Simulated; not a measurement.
# Fe6Ti3Sn3, a composed functional: a self-consistent calculation at fixed positions

Program: an electronic-structure code (development build), plane waves with its own PAW datasets. The cell is a slab in vacuum. It was generated, and needn't be a real material.

## Input

Lengths are in Å, energies in eV and positions fractional. Keys for the starting density, mixing and convergence are left out.

```yaml
crystal:
  lattice:
    - [4.418853, 0.0, 0.0]
    - [2.239105, -3.808961, 0.0]
    - [0.0, 0.0, 23.250447]
  atoms:
    - { symbol: Fe, position: [0.410968, 0.36881, 0.056281] }
    - { symbol: Fe, position: [0.706384, 0.722821, 0.21953] }
    - { symbol: Fe, position: [0.97881, 0.065474, 0.368973] }
    - { symbol: Fe, position: [0.064439, 0.01267, 0.1405] }
    - { symbol: Fe, position: [0.380029, 0.375496, 0.280703] }
    - { symbol: Fe, position: [0.694124, 0.746909, 0.433882] }
    - { symbol: Ti, position: [0.705359, 0.712182, 0.092566] }
    - { symbol: Ti, position: [0.074399, 0.011738, 0.23921] }
    - { symbol: Ti, position: [0.337818, 0.411564, 0.395244] }
    - { symbol: Sn, position: [0.026096, 0.087969, 0.00268] }
    - { symbol: Sn, position: [0.365083, 0.395785, 0.163677] }
    - { symbol: Sn, position: [0.774133, 0.648129, 0.325382] }
kpoints:
  mp_grid: { grid: [5, 5, 1], shift: [0.0, 0.0, 0.0] }
magnetization:
  spin_polarized: false
scf:
  occupations: { method: fermi_dirac }
  lower_state_search: "off"
hamiltonian:
  pseudopotentials: { kind: paw }
  xc:
    exchange: { pbe: { weight: 1.0, kappa: 0.82, mu: 0.1111 } }
    correlation: pbe
basis:
  ecutwfc: 420
```

## Result

- Free energy: -51817.0148 eV per cell, -4318.0846 eV per atom (its zero depends on the PAW datasets)
- Energy extrapolated to zero smearing: -51816.7444 eV per cell
- Valence electrons: 174
- k-points at the start of the run: 13
- Spin: not polarised

Electrons near each atom are the smooth valence density's integral over a sphere (radii in Å: Fe 1.40, Ti 1.40, Sn 1.40). The spheres may overlap, only waves up to 11 Å⁻¹ are summed, and the values aren't ionic charges.

| Atom | Electrons |
|---|---|
| Fe 1 | 15.62 |
| Fe 2 | 15.80 |
| Fe 3 | 15.69 |
| Fe 4 | 15.91 |
| Fe 5 | 15.73 |
| Fe 6 | 15.36 |
| Ti 7 | 10.77 |
| Ti 8 | 11.13 |
| Ti 9 | 10.94 |
| Sn 10 | 12.10 |
| Sn 11 | 12.58 |
| Sn 12 | 12.65 |

Long-wave Fourier components of the smooth valence density, as its integral over the cell times exp(-iG·r), in electrons:

| h k l | d, Å | Re | Im |
|---|---|---|---|
| 0 0 1 | 23.250 | 15.6 | -117 |
| 0 0 2 | 11.625 | -15.4 | -0.72 |
| 0 0 3 | 7.750 | 13.9 | -28.3 |
| 0 0 4 | 5.813 | -10.8 | 1.39 |
| 0 0 5 | 4.650 | 18.8 | -9.72 |
| 0 0 6 | 3.875 | -10.8 | -8.89 |
| 1 1 0 | 3.835 | 2.43 | 4.53 |
| 1 0 0 | 3.809 | 1.85 | 3.19 |
| 0 1 0 | 3.809 | -1.61 | 0.73 |
| 1 1 1 | 3.784 | 20.5 | 2.11 |
| 1 1 -1 | 3.784 | 10.4 | 0.58 |
| 1 0 1 | 3.759 | 3.06 | -14.9 |
| 1 0 -1 | 3.759 | -0.60 | -15.1 |
| 0 1 1 | 3.759 | 8.79 | -10.4 |

This state isn't known to be the ground state.
